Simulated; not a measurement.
# Ca7N2Tl3, a composed functional: a self-consistent calculation at fixed positions

Program: an electronic-structure code (development build), plane waves with its own PAW datasets. The cell is strained, with displaced atoms. It was generated, and needn't be a real material.

## Input

Lengths are in Å, energies in eV and positions fractional. Keys for the starting density, mixing and convergence are left out.

```yaml
crystal:
  lattice:
    - [4.921205, -0.013316, -0.01534]
    - [2.494247, -12.523086, -0.098013]
    - [0.015277, -0.035611, -4.919688]
  atoms:
    - { symbol: Ca, position: [0.977662, 0.999784, 0.013379] }
    - { symbol: "N", position: [0.095939, 0.793111, 0.004094] }
    - { symbol: "N", position: [0.8906, 0.217218, 0.981897] }
    - { symbol: Ca, position: [0.415183, 0.215493, 0.997417] }
    - { symbol: Ca, position: [0.567003, 0.794073, 0.987101] }
    - { symbol: Ca, position: [0.250277, 0.601468, 0.962182] }
    - { symbol: Ca, position: [0.815479, 0.384244, 0.003469] }
    - { symbol: Tl, position: [0.300528, 0.411753, 0.534706] }
    - { symbol: Tl, position: [0.67415, 0.580698, 0.492601] }
    - { symbol: Tl, position: [0.525806, 0.988703, 0.498101] }
    - { symbol: Ca, position: [0.117756, 0.797942, 0.505827] }
    - { symbol: Ca, position: [0.891022, 0.187672, 0.520789] }
kpoints:
  mp_grid: { grid: [4, 2, 4], shift: [0.5, 0.0, 0.5] }
magnetization:
  spin_polarized: false
scf:
  occupations: { method: fermi_dirac, width: 0.0396 }
  lower_state_search: "off"
hamiltonian:
  pseudopotentials: { kind: paw }
  xc:
    exchange: { pbe: { weight: 1.0, kappa: 0.788, mu: 0.1675 } }
    correlation: lyp
basis:
  ecutwfc: 420
```

## Result

- Free energy: -47418.7916 eV per cell, -3951.5660 eV per atom (its zero depends on the PAW datasets)
- Energy extrapolated to zero smearing: -47418.7655 eV per cell
- Valence electrons: 119
- k-points at the start of the run: 16
- Spin: not polarised

Electrons near each atom are the smooth valence density's integral over a sphere (radii in Å: Ca 1.40, N 1.02, Tl 1.40). The spheres may overlap, only waves up to 11 Å⁻¹ are summed, and the values aren't ionic charges.

| Atom | Electrons |
|---|---|
| Ca 1 | 8.45 |
| N 2 | 4.72 |
| N 3 | 4.80 |
| Ca 4 | 8.54 |
| Ca 5 | 8.55 |
| Ca 6 | 8.51 |
| Ca 7 | 8.69 |
| Tl 8 | 11.36 |
| Tl 9 | 11.36 |
| Tl 10 | 11.37 |
| Ca 11 | 8.53 |
| Ca 12 | 8.54 |

Long-wave Fourier components of the smooth valence density, as its integral over the cell times exp(-iG·r), in electrons:

| h k l | d, Å | Re | Im |
|---|---|---|---|
| 0 1 0 | 12.515 | -0.86 | -0.20 |
| 0 2 0 | 6.258 | -2.48 | 2.74 |
| 0 0 1 | 4.919 | 1.87 | 5.04 |
| 1 1 0 | 4.833 | 12.0 | 0.61 |
| 1 0 0 | 4.824 | -1.82 | 0.69 |
| 0 1 1 | 4.601 | 4.56 | -4.22 |
| 0 1 -1 | 4.556 | 2.56 | 1.19 |
| 1 2 0 | 4.249 | -1.89 | 4.13 |
| 1 -1 0 | 4.229 | -3.15 | 7.08 |
| 0 3 0 | 4.172 | -4.44 | 2.61 |
| 0 2 1 | 3.895 | -16.7 | -0.21 |
| 0 2 -1 | 3.841 | -16.8 | 2.44 |
| 1 3 0 | 3.519 | -13.0 | -3.94 |
| 1 -2 0 | 3.500 | -13.3 | 1.16 |

This state isn't known to be the ground state.
